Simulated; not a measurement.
# LiNNi, a composed functional: a self-consistent calculation at fixed positions

Program: an electronic-structure code (development build), plane waves with its own PAW datasets. The cell is a crystal's, with a point defect. It was generated, and needn't be a real material.

## Input

Lengths are in Å, energies in eV and positions fractional. Keys for the starting density, mixing and convergence are left out.

```yaml
crystal:
  lattice:
    - [1.919632, 3.27937, 0.012737]
    - [-1.986062, 3.317723, -0.038367]
    - [0.048139, -0.013939, 3.588655]
  atoms:
    - { symbol: Li, position: [0.640248, 0.759623, 0.02475] }
    - { symbol: "N", position: [0.677245, 0.603887, 0.503542] }
    - { symbol: Ni, position: [0.039862, 0.938114, 0.518912], spin: 2.0 }
kpoints:
  mp_grid: { grid: [5, 5, 5], shift: [0, 0, 0] }
magnetization:
  spin_polarized: true
scf:
  occupations: { method: gaussian, width: 0.0554 }
hamiltonian:
  pseudopotentials: { kind: paw }
  xc:
    exchange: pbe
    correlation: pbe
    exx: { coeff: 0.182, omega: 0.247 }
basis:
  ecutwfc: 420
```

## Result

- Free energy: -6425.0686 eV per cell, -2141.6895 eV per atom (its zero depends on the PAW datasets)
- Energy extrapolated to zero smearing: -6425.0686 eV per cell
- Valence electrons: 26
- k-points at the start of the run: 63
- Spin: collinear
- Total spin moment of the cell: about 2.0 μB

Electrons near each atom are the smooth valence density's integral over a sphere (radii in Å: Li 1.40, N 1.02, Ni 1.38). The spheres may overlap, only waves up to 11 Å⁻¹ are summed, and the values aren't ionic charges. The spin moments are the program's own, from other spheres that don't overlap.

| Atom | Electrons | Spin moment, μB |
|---|---|---|
| Li 1 | 3.58 | 0.01 |
| N 2 | 4.66 | 0.33 |
| Ni 3 | 17.03 | 1.52 |

Long-wave Fourier components of the smooth valence density, as its integral over the cell times exp(-iG·r), in electrons:

| h k l | d, Å | Re | Im |
|---|---|---|---|
| 0 0 1 | 3.588 | -16.3 | 1.43 |
| 0 1 0 | 3.389 | 10.1 | 9.73 |
| 1 0 0 | 3.331 | 10.7 | 1.45 |
| 1 1 0 | 3.298 | 11.6 | -2.93 |
| 0 1 -1 | 2.497 | -8.61 | -5.92 |
| 1 0 1 | 2.464 | -11.0 | 3.30 |
| 1 1 -1 | 2.437 | -12.3 | -1.59 |
| 0 1 1 | 2.432 | -9.16 | -3.30 |
| 1 1 1 | 2.419 | -12.8 | 1.59 |
| 1 0 -1 | 2.418 | -11.9 | 0.32 |
| 1 -1 0 | 1.952 | 11.1 | -5.97 |
| 1 2 0 | 1.932 | 11.1 | 5.10 |
| 2 1 0 | 1.900 | 13.2 | -1.05 |
| 0 0 2 | 1.794 | 11.9 | -2.67 |

This state isn't known to be the ground state.
